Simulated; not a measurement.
# CaAu2Ge2, a composed functional: a self-consistent calculation at fixed positions

Program: an electronic-structure code (development build), plane waves with its own PAW datasets. The cell is a slab in vacuum. It was generated, and needn't be a real material.

## Input

Lengths are in Å, energies in eV and positions fractional. Keys for the starting density, mixing and convergence are left out.

```yaml
crystal:
  lattice:
    - [4.403651, 0.0, 0.0]
    - [-0.088413, -4.445516, 0.0]
    - [0.0, 0.0, 20.82272668]
  atoms:
    - { symbol: Ca, position: [0.184407, 0.772134, 0.45990582] }
    - { symbol: Au, position: [0.71471, 0.849529, 0.58216154] }
    - { symbol: Au, position: [0.163194, 0.342417, 0.59179217] }
    - { symbol: Ge, position: [0.690267, 0.351714, 0.52456596] }
    - { symbol: Ge, position: [0.682151, 0.272667, 0.40820783] }
kpoints:
  mp_grid: { grid: [4, 4, 1], shift: [0.5, 0.5, 0.0] }
magnetization:
  spin_polarized: false
scf:
  occupations: { method: methfessel_paxton, width: 0.0233 }
  lower_state_search: "off"
hamiltonian:
  pseudopotentials: { kind: paw }
  xc: { exchange: r2scan, correlation: pbe }
efield:
  axis: 3
  dipole_correction: true
basis:
  ecutwfc: 500
```

## Result

- Free energy: -36749.1742 eV per cell, -7349.8348 eV per atom (its zero depends on the PAW datasets)
- Energy extrapolated to zero smearing: -36749.1742 eV per cell
- Valence electrons: 76
- k-points at the start of the run: 8
- Spin: not polarised

Electrons near each atom are the smooth valence density's integral over a sphere (radii in Å: Ca 1.40, Au 1.40, Ge 1.40). The spheres may overlap, only waves up to 11 Å⁻¹ are summed, and the values aren't ionic charges.

| Atom | Electrons |
|---|---|
| Ca 1 | 8.31 |
| Au 2 | 17.84 |
| Au 3 | 17.79 |
| Ge 4 | 13.16 |
| Ge 5 | 12.71 |

Long-wave Fourier components of the smooth valence density, as its integral over the cell times exp(-iG·r), in electrons:

| h k l | d, Å | Re | Im |
|---|---|---|---|
| 0 0 1 | 20.823 | -66.9 | 11.6 |
| 0 0 2 | 10.411 | 43.2 | -19.5 |
| 0 0 3 | 6.941 | -13.4 | 21.4 |
| 0 0 4 | 5.206 | -12.4 | -17.4 |
| 0 1 0 | 4.446 | -7.01 | -14.0 |
| 1 0 0 | 4.403 | -1.64 | 16.5 |
| 0 1 1 | 4.348 | 4.20 | 11.3 |
| 0 1 -1 | 4.348 | 8.71 | 12.3 |
| 1 0 1 | 4.308 | 3.98 | -11.1 |
| 1 0 -1 | 4.308 | -0.50 | -18.8 |
| 0 0 5 | 4.165 | 27.2 | 9.85 |
| 0 1 2 | 4.088 | -1.81 | -5.06 |
| 0 1 -2 | 4.088 | -8.29 | -7.00 |
| 1 0 2 | 4.055 | -4.36 | 4.94 |

This state isn't known to be the ground state.
